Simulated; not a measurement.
# Yb4Cd2Si4, PBE: a self-consistent calculation at fixed positions

Program: an electronic-structure code (development build), plane waves with its own PAW datasets. The cell is a known structure type with other elements put in, at an estimated volume. It was generated, and needn't be a real material.

## Input

Lengths are in Å, energies in eV and positions fractional. Keys for the starting density, mixing and convergence are left out.

```yaml
crystal:
  lattice:
    - [4.32781, 0.0, 0.0]
    - [2.163905, -8.161029, 0.0]
    - [0.0, 0.0, -6.726359]
  atoms:
    - { symbol: Yb, position: [0.30247, 0.39506, 0.47018] }
    - { symbol: Yb, position: [0.69753, 0.60494, 0.97018] }
    - { symbol: Yb, position: [0.47879, 0.04242, 0.77876] }
    - { symbol: Yb, position: [0.52121, 0.95758, 0.27876] }
    - { symbol: Cd, position: [0.09896, 0.80208, 0.60448] }
    - { symbol: Cd, position: [0.90104, 0.19792, 0.10448] }
    - { symbol: Si, position: [0.06721, 0.86558, 0.0] }
    - { symbol: Si, position: [0.93279, 0.13442, 0.5] }
    - { symbol: Si, position: [0.32152, 0.35696, 0.98907] }
    - { symbol: Si, position: [0.67848, 0.64304, 0.48907] }
kpoints:
  mp_grid: { grid: [4, 3, 3], shift: [0.0, 0.0, 0.5] }
magnetization:
  spin_polarized: false
scf:
  occupations: { method: fermi_dirac }
  lower_state_search: "off"
hamiltonian:
  pseudopotentials: { kind: paw }
  xc: pbe
basis:
  ecutwfc: 420
```

## Result

- Free energy: -74235.4064 eV per cell, -7423.5406 eV per atom (its zero depends on the PAW datasets)
- Energy extrapolated to zero smearing: -74235.1166 eV per cell
- Valence electrons: 152
- k-points at the start of the run: 14
- Spin: not polarised

Electrons near each atom are the smooth valence density's integral over a sphere (radii in Å: Yb 1.40, Cd 1.40, Si 1.40). The spheres may overlap, only waves up to 11 Å⁻¹ are summed, and the values aren't ionic charges.

| Atom | Electrons |
|---|---|
| Yb 1 | 21.94 |
| Yb 2 | 21.94 |
| Yb 3 | 22.08 |
| Yb 4 | 22.08 |
| Cd 5 | 18.91 |
| Cd 6 | 18.91 |
| Si 7 | 3.26 |
| Si 8 | 3.26 |
| Si 9 | 3.22 |
| Si 10 | 3.22 |

Long-wave Fourier components of the smooth valence density, as its integral over the cell times exp(-iG·r), in electrons:

| h k l | d, Å | Re | Im |
|---|---|---|---|
| 0 1 0 | 8.161 | 20.2 | 0.00 |
| 0 1 1 | 5.191 | -13.6 | -3.19 |
| 0 1 -1 | 5.191 | 13.6 | -3.19 |
| 1 0 0 | 4.183 | -22.4 | 0.00 |
| 1 1 0 | 4.183 | -22.4 | 0.00 |
| 0 2 0 | 4.080 | 15.7 | 0.00 |
| 1 0 1 | 3.552 | 9.13 | 41.8 |
| 1 0 -1 | 3.552 | -9.13 | 41.8 |
| 1 1 1 | 3.552 | -9.13 | -41.8 |
| 1 1 -1 | 3.552 | 9.13 | -41.8 |
| 0 2 1 | 3.489 | 13.0 | -45.0 |
| 0 2 -1 | 3.489 | -13.0 | -45.0 |
| 1 2 0 | 3.387 | -7.71 | 0.00 |
| 1 -1 0 | 3.387 | -7.71 | 0.00 |

This state isn't known to be the ground state.
